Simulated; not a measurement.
# K2Br2F8, r2SCAN: a self-consistent calculation at fixed positions

Program: an electronic-structure code (development build), plane waves with its own PAW datasets. The cell is strained, with displaced atoms. It was generated, and needn't be a real material.

## Input

Lengths are in Å, energies in eV and positions fractional. Keys for the starting density, mixing and convergence are left out.

```yaml
crystal:
  lattice:
    - [-0.144166, 6.232765, 0.199199]
    - [6.007934, -0.144166, -0.024333]
    - [2.953764, 2.865185, -5.57641]
  atoms:
    - { symbol: K, position: [0.002352, 0.006901, 0.002327] }
    - { symbol: K, position: [0.493162, 0.511907, 0.99318] }
    - { symbol: Br, position: [0.763097, 0.255959, 0.501641] }
    - { symbol: Br, position: [0.271401, 0.763619, 0.495526] }
    - { symbol: F, position: [0.809496, 0.305581, 0.706189] }
    - { symbol: F, position: [0.30951, 0.493708, 0.700303] }
    - { symbol: F, position: [0.480204, 0.984198, 0.711353] }
    - { symbol: F, position: [0.991906, 0.800909, 0.708693] }
    - { symbol: F, position: [0.690933, 0.523294, 0.299524] }
    - { symbol: F, position: [0.193877, 0.685736, 0.301084] }
    - { symbol: F, position: [0.012567, 0.194788, 0.289086] }
    - { symbol: F, position: [0.51245, 0.017605, 0.300529] }
kpoints:
  mp_grid: { grid: [3, 4, 3], shift: [0.5, 0.0, 0.5] }
magnetization:
  spin_polarized: false
scf:
  occupations: { method: fermi_dirac, width: 0.0248 }
  lower_state_search: "off"
hamiltonian:
  pseudopotentials: { kind: paw }
  xc: r2scan
basis:
  ecutwfc: 500
```

## Result

- Free energy: -15134.4505 eV per cell, -1261.2042 eV per atom (its zero depends on the PAW datasets)
- Energy extrapolated to zero smearing: -15134.4380 eV per cell
- Valence electrons: 88
- k-points at the start of the run: 19
- Spin: not polarised

Electrons near each atom are the smooth valence density's integral over a sphere (radii in Å: K 1.40, Br 1.40, F 0.96). The spheres may overlap, only waves up to 11 Å⁻¹ are summed, and the values aren't ionic charges.

| Atom | Electrons |
|---|---|
| K 1 | 7.81 |
| K 2 | 7.81 |
| Br 3 | 7.38 |
| Br 4 | 7.64 |
| F 5 | 6.81 |
| F 6 | 6.78 |
| F 7 | 6.72 |
| F 8 | 6.72 |
| F 9 | 6.73 |
| F 10 | 6.74 |
| F 11 | 6.73 |
| F 12 | 6.80 |

Long-wave Fourier components of the smooth valence density, as its integral over the cell times exp(-iG·r), in electrons:

| h k l | d, Å | Re | Im |
|---|---|---|---|
| 0 0 1 | 5.655 | -10.5 | 0.29 |
| 1 0 0 | 5.601 | -0.25 | -0.93 |
| 0 1 1 | 5.315 | 0.03 | -0.20 |
| 1 0 1 | 5.309 | 0.93 | -0.58 |
| 0 1 0 | 5.290 | -0.23 | 0.89 |
| 1 -1 0 | 4.423 | -9.86 | 1.60 |
| 1 1 1 | 4.221 | -9.04 | 1.29 |
| 1 -1 -1 | 3.570 | 21.4 | 1.34 |
| 1 1 0 | 3.448 | 21.0 | -1.92 |
| 1 -1 1 | 3.404 | 22.0 | -0.34 |
| 1 1 2 | 3.321 | 20.6 | -1.39 |
| 1 0 -1 | 3.318 | 0.30 | 0.34 |
| 0 1 2 | 3.201 | -1.01 | -0.39 |
| 0 1 -1 | 3.184 | 0.92 | -0.34 |

This state isn't known to be the ground state.
